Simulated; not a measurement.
# InW2, PBEsol: a self-consistent calculation at fixed positions

Program: an electronic-structure code (development build), plane waves with its own PAW datasets. The cell is a known structure type with other elements put in, at an estimated volume. It was generated, and needn't be a real material.

## Input

Lengths are in Å, energies in eV and positions fractional. Keys for the starting density, mixing and convergence are left out.

```yaml
crystal:
  lattice:
    - [3.49900754, 0.0, 0.0]
    - [-1.74950327, 3.03023108, 0.0]
    - [-1.74950327, 1.01007736, 5.90028984]
  atoms:
    - { symbol: In, position: [0.0, 0.0, 0.0] }
    - { symbol: W, position: [0.25, 0.75, 0.75] }
    - { symbol: W, position: [0.75, 0.25, 0.25] }
kpoints:
  mp_grid: { grid: [6, 6, 3], shift: [0.0, 0.0, 0.0] }
magnetization:
  spin_polarized: false
scf:
  occupations: { method: fermi_dirac, width: 0.0478 }
hamiltonian:
  pseudopotentials: { kind: paw }
  xc: pbesol
basis:
  ecutwfc: 420
```

## Result

- Free energy: -26029.9337 eV per cell, -8676.6446 eV per atom (its zero depends on the PAW datasets)
- Energy extrapolated to zero smearing: -26029.9233 eV per cell
- Valence electrons: 41
- k-points at the start of the run: 34
- Spin: not polarised

Electrons near each atom are the smooth valence density's integral over a sphere (radii in Å: In 1.40, W 1.40). The spheres may overlap, only waves up to 11 Å⁻¹ are summed, and the values aren't ionic charges.

| Atom | Electrons |
|---|---|
| In 1 | 12.59 |
| W 2 | 12.24 |
| W 3 | 12.24 |

Long-wave Fourier components of the smooth valence density, as its integral over the cell times exp(-iG·r), in electrons:

| h k l | d, Å | Re | Im |
|---|---|---|---|
| 0 0 1 | 5.900 | 11.0 | 0.00 |
| 0 1 0 | 2.987 | 7.47 | 0.00 |
| 1 -1 -1 | 2.987 | 7.47 | 0.00 |
| 1 0 0 | 2.987 | 7.47 | 0.00 |
| 0 0 2 | 2.950 | -6.77 | 0.00 |
| 1 -1 0 | 2.867 | -6.45 | 0.00 |
| 0 1 1 | 2.867 | -6.45 | 0.00 |
| 1 0 -1 | 2.867 | -6.45 | 0.00 |
| 0 1 -1 | 2.500 | 17.7 | 0.00 |
| 1 -1 -2 | 2.500 | 17.7 | 0.00 |
| 1 0 1 | 2.500 | 17.7 | 0.00 |
| 0 1 2 | 2.302 | 5.52 | 0.00 |
| 1 0 -2 | 2.302 | 5.52 | 0.00 |
| 1 -1 1 | 2.302 | 5.52 | 0.00 |

This state isn't known to be the ground state.
